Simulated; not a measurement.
# CuO6TeBa2, r2SCAN: a self-consistent calculation at fixed positions

Program: an electronic-structure code (development build), plane waves with its own PAW datasets. The cell matches entry 1521262 of the Crystallography Open Database, at 0.977 times its volume per atom.

## Input

Lengths are in Å, energies in eV and positions fractional. Keys for the starting density, mixing and convergence are left out.

```yaml
crystal:
  lattice:
    - [-2.77372783, 2.77372783, 4.28818135]
    - [2.77372783, -2.77372783, 4.28818135]
    - [2.77372783, 2.77372783, -4.28818135]
  atoms:
    - { symbol: Cu, position: [0.0, 0.0, 0.0] }
    - { symbol: O, position: [0.244, 0.263, 0.507] }
    - { symbol: O, position: [0.263, 0.756, 0.019] }
    - { symbol: O, position: [0.756, 0.737, 0.493] }
    - { symbol: O, position: [0.737, 0.244, 0.981] }
    - { symbol: Te, position: [0.5, 0.5, 0.0] }
    - { symbol: O, position: [0.281, 0.281, 0.0] }
    - { symbol: O, position: [0.719, 0.719, 0.0] }
    - { symbol: Ba, position: [0.75, 0.25, 0.5] }
    - { symbol: Ba, position: [0.25, 0.75, 0.5] }
kpoints:
  mp_grid: { grid: [4, 4, 5], shift: [0.5, 0.5, 0.0] }
magnetization:
  spin_polarized: false
scf:
  occupations: { method: fermi_dirac }
  lower_state_search: "off"
hamiltonian:
  pseudopotentials: { kind: paw }
  xc: r2scan
basis:
  ecutwfc: 500
```

## Result

- Free energy: -28970.5265 eV per cell, -2897.0526 eV per atom (its zero depends on the PAW datasets)
- Energy extrapolated to zero smearing: -28970.4824 eV per cell
- Valence electrons: 91
- k-points at the start of the run: 40
- Spin: not polarised

Electrons near each atom are the smooth valence density's integral over a sphere (radii in Å: Cu 1.40, O 0.95, Te 1.40, Ba 1.40). The spheres may overlap, only waves up to 11 Å⁻¹ are summed, and the values aren't ionic charges.

| Atom | Electrons |
|---|---|
| Cu 1 | 18.72 |
| O 2 | 5.78 |
| O 3 | 5.78 |
| O 4 | 5.78 |
| O 5 | 5.78 |
| Te 6 | 15.49 |
| O 7 | 5.81 |
| O 8 | 5.81 |
| Ba 9 | 7.40 |
| Ba 10 | 7.40 |

Long-wave Fourier components of the smooth valence density, as its integral over the cell times exp(-iG·r), in electrons:

| h k l | d, Å | Re | Im |
|---|---|---|---|
| 0 1 0 | 4.658 | 1.98 | 0.00 |
| 0 1 -1 | 4.658 | 1.98 | 0.00 |
| 1 0 0 | 4.658 | 1.98 | 0.00 |
| 1 0 -1 | 4.658 | 1.98 | 0.00 |
| 1 1 -1 | 4.288 | 28.0 | 0.00 |
| 0 0 1 | 3.923 | 26.9 | 0.00 |
| 1 -1 0 | 3.923 | 26.9 | 0.00 |
| 2 0 -1 | 2.894 | 21.1 | 0.00 |
| 0 2 -1 | 2.894 | 21.1 | 0.00 |
| 1 1 0 | 2.894 | 21.1 | 0.00 |
| 1 1 -2 | 2.894 | 21.1 | 0.00 |
| 1 -1 1 | 2.774 | 19.9 | 0.00 |
| 1 -1 -1 | 2.774 | 19.9 | 0.00 |
| 1 2 -2 | 2.541 | 9.54 | 0.00 |

This state isn't known to be the ground state.
